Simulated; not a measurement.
# Sr4Fe4O8, PBE: a self-consistent calculation at fixed positions

Program: an electronic-structure code (development build), plane waves with its own PAW datasets. The cell is strained, with displaced atoms. It was generated, and needn't be a real material.

## Input

Lengths are in Å, energies in eV and positions fractional. Keys for the starting density, mixing and convergence are left out.

```yaml
crystal:
  lattice:
    - [7.904518, 0.079119, 0.016506]
    - [0.046745, 4.19521, 3.572962]
    - [-0.032374, -4.160999, 3.533669]
  atoms:
    - { symbol: Sr, position: [0.239763, 0.475631, 0.9742] }
    - { symbol: Sr, position: [0.237995, 0.983067, 0.495607] }
    - { symbol: Sr, position: [0.767478, 0.509879, 0.039762] }
    - { symbol: Sr, position: [0.737236, 0.007686, 0.488449] }
    - { symbol: Fe, position: [0.004098, 0.023178, 0.004863] }
    - { symbol: Fe, position: [0.020353, 0.503422, 0.512175] }
    - { symbol: Fe, position: [0.528044, 0.027887, 0.959938] }
    - { symbol: Fe, position: [0.469741, 0.508863, 0.515126] }
    - { symbol: O, position: [0.244281, 0.031086, 0.999357] }
    - { symbol: O, position: [0.231205, 0.485321, 0.47022] }
    - { symbol: O, position: [0.760143, 0.999179, 0.958021] }
    - { symbol: O, position: [0.742114, 0.505261, 0.529377] }
    - { symbol: O, position: [0.990983, 0.725261, 0.25226] }
    - { symbol: O, position: [0.008907, 0.288908, 0.763682] }
    - { symbol: O, position: [0.498165, 0.735005, 0.248189] }
    - { symbol: O, position: [0.481352, 0.279825, 0.774143] }
kpoints:
  mp_grid: { grid: [3, 4, 4], shift: [0.5, 0.0, 0.5] }
magnetization:
  spin_polarized: false
scf:
  occupations: { method: fermi_dirac }
  lower_state_search: "off"
hamiltonian:
  pseudopotentials: { kind: paw }
  xc: pbe
basis:
  ecutwfc: 420
```

## Result

- Free energy: -36642.7585 eV per cell, -2290.1724 eV per atom (its zero depends on the PAW datasets)
- Energy extrapolated to zero smearing: -36642.3660 eV per cell
- Valence electrons: 152
- k-points at the start of the run: 24
- Spin: not polarised

Electrons near each atom are the smooth valence density's integral over a sphere (radii in Å: Sr 1.40, Fe 1.40, O 0.95). The spheres may overlap, only waves up to 11 Å⁻¹ are summed, and the values aren't ionic charges.

| Atom | Electrons |
|---|---|
| Sr 1 | 8.21 |
| Sr 2 | 8.06 |
| Sr 3 | 8.12 |
| Sr 4 | 8.04 |
| Fe 5 | 15.76 |
| Fe 6 | 16.44 |
| Fe 7 | 15.89 |
| Fe 8 | 15.71 |
| O 9 | 5.60 |
| O 10 | 5.75 |
| O 11 | 5.65 |
| O 12 | 5.54 |
| O 13 | 5.61 |
| O 14 | 5.64 |
| O 15 | 5.55 |
| O 16 | 5.64 |

Long-wave Fourier components of the smooth valence density, as its integral over the cell times exp(-iG·r), in electrons:

| h k l | d, Å | Re | Im |
|---|---|---|---|
| 1 0 0 | 7.903 | 2.83 | -3.23 |
| 0 1 0 | 5.439 | -4.25 | -4.81 |
| 0 0 1 | 5.388 | 0.74 | 5.45 |
| 1 1 0 | 4.513 | -4.27 | 6.06 |
| 1 0 -1 | 4.472 | 0.71 | 9.52 |
| 1 -1 0 | 4.448 | 1.20 | 6.47 |
| 1 0 1 | 4.432 | 1.96 | 1.51 |
| 0 1 -1 | 4.177 | 25.6 | -9.02 |
| 2 0 0 | 3.952 | 25.5 | -5.06 |
| 1 1 -1 | 3.723 | 1.50 | 2.15 |
| 1 -1 1 | 3.664 | 1.04 | -5.19 |
| 0 1 1 | 3.553 | 65.2 | -6.58 |
| 1 1 1 | 3.246 | -4.37 | -4.36 |
| 1 -1 -1 | 3.236 | 4.73 | -0.58 |

This state isn't known to be the ground state.
